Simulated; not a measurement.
# Pb4S4, PBE: a self-consistent calculation at fixed positions

Program: an electronic-structure code (development build), plane waves with its own PAW datasets. The cell is a known structure type with other elements put in, at an estimated volume. It was generated, and needn't be a real material.

## Input

Lengths are in Å, energies in eV and positions fractional. Keys for the starting density, mixing and convergence are left out.

```yaml
crystal:
  lattice:
    - [-3.97369, 3.97369, 3.468308]
    - [3.97369, -3.97369, 3.468308]
    - [3.97369, 3.97369, -3.468308]
  atoms:
    - { symbol: Pb, position: [0.25, 0.25, 0.0] }
    - { symbol: Pb, position: [0.75, 0.75, 0.0] }
    - { symbol: Pb, position: [0.75, 0.25, 0.5] }
    - { symbol: Pb, position: [0.25, 0.75, 0.5] }
    - { symbol: S, position: [0.679, 0.179, 0.858] }
    - { symbol: S, position: [0.179, 0.321, 0.5] }
    - { symbol: S, position: [0.321, 0.821, 0.142] }
    - { symbol: S, position: [0.821, 0.679, 0.5] }
kpoints:
  mp_grid: { grid: [4, 4, 3], shift: [0.0, 0.0, 0.0] }
magnetization:
  spin_polarized: false
scf:
  occupations: { method: fermi_dirac }
  lower_state_search: "off"
hamiltonian:
  pseudopotentials: { kind: paw }
  xc: pbe
basis:
  ecutwfc: 420
```

## Result

- Free energy: -51234.9118 eV per cell, -6404.3640 eV per atom (its zero depends on the PAW datasets)
- Energy extrapolated to zero smearing: -51234.8479 eV per cell
- Valence electrons: 80
- k-points at the start of the run: 17
- Spin: not polarised

Electrons near each atom are the smooth valence density's integral over a sphere (radii in Å: Pb 1.40, S 1.32). The spheres may overlap, only waves up to 11 Å⁻¹ are summed, and the values aren't ionic charges.

| Atom | Electrons |
|---|---|
| Pb 1 | 11.76 |
| Pb 2 | 11.76 |
| Pb 3 | 12.05 |
| Pb 4 | 12.05 |
| S 5 | 5.21 |
| S 6 | 5.21 |
| S 7 | 5.21 |
| S 8 | 5.21 |

Long-wave Fourier components of the smooth valence density, as its integral over the cell times exp(-iG·r), in electrons:

| h k l | d, Å | Re | Im |
|---|---|---|---|
| 0 0 1 | 5.620 | -3.70 | 0.00 |
| 1 -1 0 | 5.620 | -3.70 | 0.00 |
| 1 -1 1 | 3.974 | 28.0 | 0.00 |
| 1 -1 -1 | 3.974 | 28.0 | 0.00 |
| 1 1 -1 | 3.468 | -20.7 | 0.00 |
| 0 1 1 | 3.163 | 8.11 | 0.00 |
| 0 1 -2 | 3.163 | -8.11 | 0.00 |
| 1 0 1 | 3.163 | -8.11 | 0.00 |
| 1 0 -2 | 3.163 | 8.11 | 0.00 |
| 1 -2 0 | 3.163 | -8.11 | 0.00 |
| 1 -2 1 | 3.163 | 8.11 | 0.00 |
| 2 -1 0 | 3.163 | 8.11 | 0.00 |
| 2 -1 -1 | 3.163 | -8.11 | 0.00 |
| 0 2 -1 | 2.951 | -1.74 | 0.00 |

This state isn't known to be the ground state.
